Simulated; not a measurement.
# Se7K3Cu2, PBE with spin-orbit coupling: a self-consistent calculation at fixed positions

Program: an electronic-structure code (development build), plane waves with its own PAW datasets. The cell is a crystal's, with a point defect. It was generated, and needn't be a real material.

## Input

Lengths are in Å, energies in eV and positions fractional. Keys for the starting density, mixing and convergence are left out.

```yaml
crystal:
  lattice:
    - [-0.026733, 4.77539, -0.012266]
    - [4.642205, -0.026733, 0.006881]
    - [2.290748, 2.40461, -11.382817]
  atoms:
    - { symbol: Se, position: [0.186157, 0.186556, 0.61772] }
    - { symbol: Se, position: [0.811185, 0.805335, 0.379863] }
    - { symbol: K, position: [0.313989, 0.325428, 0.367404] }
    - { symbol: K, position: [0.68136, 0.683285, 0.633313] }
    - { symbol: K, position: [0.50143, 0.491101, 0.999334] }
    - { symbol: Se, position: [0.090262, 0.593829, 0.8118] }
    - { symbol: Se, position: [0.592404, 0.089544, 0.816597] }
    - { symbol: Se, position: [0.895174, 0.41601, 0.18979] }
    - { symbol: Se, position: [0.407563, 0.905596, 0.184168] }
    - { symbol: Cu, position: [0.992283, 0.004726, 0.001112] }
    - { symbol: Se, position: [0.093946, 0.09255, 0.809543] }
    - { symbol: Cu, position: [0.907615, 0.904863, 0.193729] }
kpoints:
  mp_grid: { grid: [4, 4, 2], shift: [0.0, 0.5, 0.0] }
magnetization:
  noncollinear: true
  spin_orbit: true
scf:
  occupations: { method: fermi_dirac }
hamiltonian:
  pseudopotentials: { kind: paw_fr }
  xc: pbe
total_charge: 1
basis:
  ecutwfc: 420
```

## Result

- Free energy: -56156.4580 eV per cell, -4679.7048 eV per atom (its zero depends on the PAW datasets)
- Energy extrapolated to zero smearing: -56156.3204 eV per cell
- Valence electrons: 176
- k-points at the start of the run: 16
- Spin: spinor wavefunctions, with every site's spin moment under 0.01 μB

Electrons near each atom are the smooth valence density's integral over a sphere (radii in Å: Se 1.40, K 1.40, Cu 1.40). The spheres may overlap, only waves up to 11 Å⁻¹ are summed, and the values aren't ionic charges.

| Atom | Electrons |
|---|---|
| Se 1 | 15.14 |
| Se 2 | 15.06 |
| K 3 | 7.92 |
| K 4 | 7.92 |
| K 5 | 7.92 |
| Se 6 | 15.22 |
| Se 7 | 15.17 |
| Se 8 | 14.97 |
| Se 9 | 14.92 |
| Cu 10 | 18.55 |
| Se 11 | 15.83 |
| Cu 12 | 19.37 |

Long-wave Fourier components of the smooth valence density, as its integral over the cell times exp(-iG·r), in electrons:

| h k l | d, Å | Re | Im |
|---|---|---|---|
| 0 0 1 | 11.380 | 29.1 | -3.37 |
| 0 0 2 | 5.690 | -37.4 | -1.61 |
| 1 0 1 | 4.678 | 37.9 | -0.70 |
| 1 0 0 | 4.668 | 39.1 | 3.76 |
| 0 1 0 | 4.551 | 38.3 | 2.78 |
| 0 1 1 | 4.546 | 39.6 | -1.63 |
| 1 0 2 | 4.051 | -9.08 | -3.38 |
| 1 0 -1 | 4.032 | -9.21 | 4.39 |
| 0 1 -1 | 3.965 | -7.04 | 1.81 |
| 0 1 2 | 3.954 | -6.26 | -6.08 |
| 0 0 3 | 3.793 | -23.7 | 3.02 |
| 1 -1 0 | 3.348 | 35.2 | -0.90 |
| 1 1 1 | 3.310 | 34.9 | 0.41 |
| 1 0 3 | 3.303 | -4.20 | 0.68 |

This state isn't known to be the ground state.
